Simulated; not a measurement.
# Ru2As2, r2SCAN +U: a self-consistent calculation at fixed positions

Program: an electronic-structure code (development build), plane waves with its own PAW datasets. The cell is a known structure type with other elements put in, at an estimated volume. It was generated, and needn't be a real material.

## Input

Lengths are in Å, energies in eV and positions fractional. Keys for the starting density, mixing and convergence are left out.

```yaml
crystal:
  lattice:
    - [5.36992655, 2.68496327, 2.68496327]
    - [2.68496327, 5.36992655, 2.68496327]
    - [2.68496327, 2.68496327, 5.36992655]
  symmetry: { detect: false, time_reversal: true }
  atoms:
    - { symbol: Ru, position: [0.0, 0.0, 0.0], spin: 5.0 }
    - { symbol: Ru, position: [0.5, 0.5, 0.5], spin: 5.0 }
    - { symbol: As, position: [0.25, 0.25, 0.25] }
    - { symbol: As, position: [0.75, 0.75, 0.75] }
kpoints:
  mp_grid: { grid: [6, 6, 6], shift: [0.0, 0.0, 0.0] }
magnetization:
  spin_polarized: true
scf:
  occupations: { method: fermi_dirac }
hamiltonian:
  pseudopotentials: { kind: paw }
  xc: r2scan
  hubbard:
    projectors: all-electron-ortho-atomic
    sites: [{ species: Ru, l: d, u_eff: 2.8 }]
basis:
  ecutwfc: 500
```

## Result

- Free energy: -21504.6392 eV per cell, -5376.1598 eV per atom (its zero depends on the PAW datasets)
- Energy extrapolated to zero smearing: -21504.6127 eV per cell
- Valence electrons: 62
- k-points at the start of the run: 112
- Spin: collinear
- Total spin moment of the cell: about 4.1 μB

Electrons near each atom are the smooth valence density's integral over a sphere (radii in Å: Ru 1.40, As 1.40). The spheres may overlap, only waves up to 11 Å⁻¹ are summed, and the values aren't ionic charges. The spin moments are the program's own, from other spheres that don't overlap.

| Atom | Electrons | Spin moment, μB |
|---|---|---|
| Ru 1 | 14.81 | 2.26 |
| Ru 2 | 14.90 | 1.73 |
| As 3 | 14.12 | -0.12 |
| As 4 | 14.12 | -0.12 |

Long-wave Fourier components of the smooth valence density, as its integral over the cell times exp(-iG·r), in electrons:

| h k l | d, Å | Re | Im |
|---|---|---|---|
| 1 1 1 | 6.201 | -0.06 | 0.00 |
| 0 0 1 | 3.238 | -0.09 | 0.00 |
| 0 1 0 | 3.238 | -0.07 | 0.00 |
| 0 1 1 | 3.100 | -0.63 | 0.00 |
| 1 0 1 | 3.100 | -0.67 | 0.00 |
| 1 1 0 | 3.100 | -0.71 | 0.00 |
| 2 2 2 | 3.100 | -0.73 | 0.00 |
| 1 1 2 | 2.685 | 35.7 | 0.00 |
| 1 2 1 | 2.685 | 35.7 | 0.00 |
| 2 1 1 | 2.685 | 35.8 | 0.00 |
| 1 2 2 | 2.464 | -0.10 | 0.00 |
| 2 2 1 | 2.464 | -0.02 | 0.00 |
| 2 2 3 | 2.067 | -0.11 | 0.00 |
| 2 3 2 | 2.067 | -0.07 | 0.00 |

This state isn't known to be the ground state.
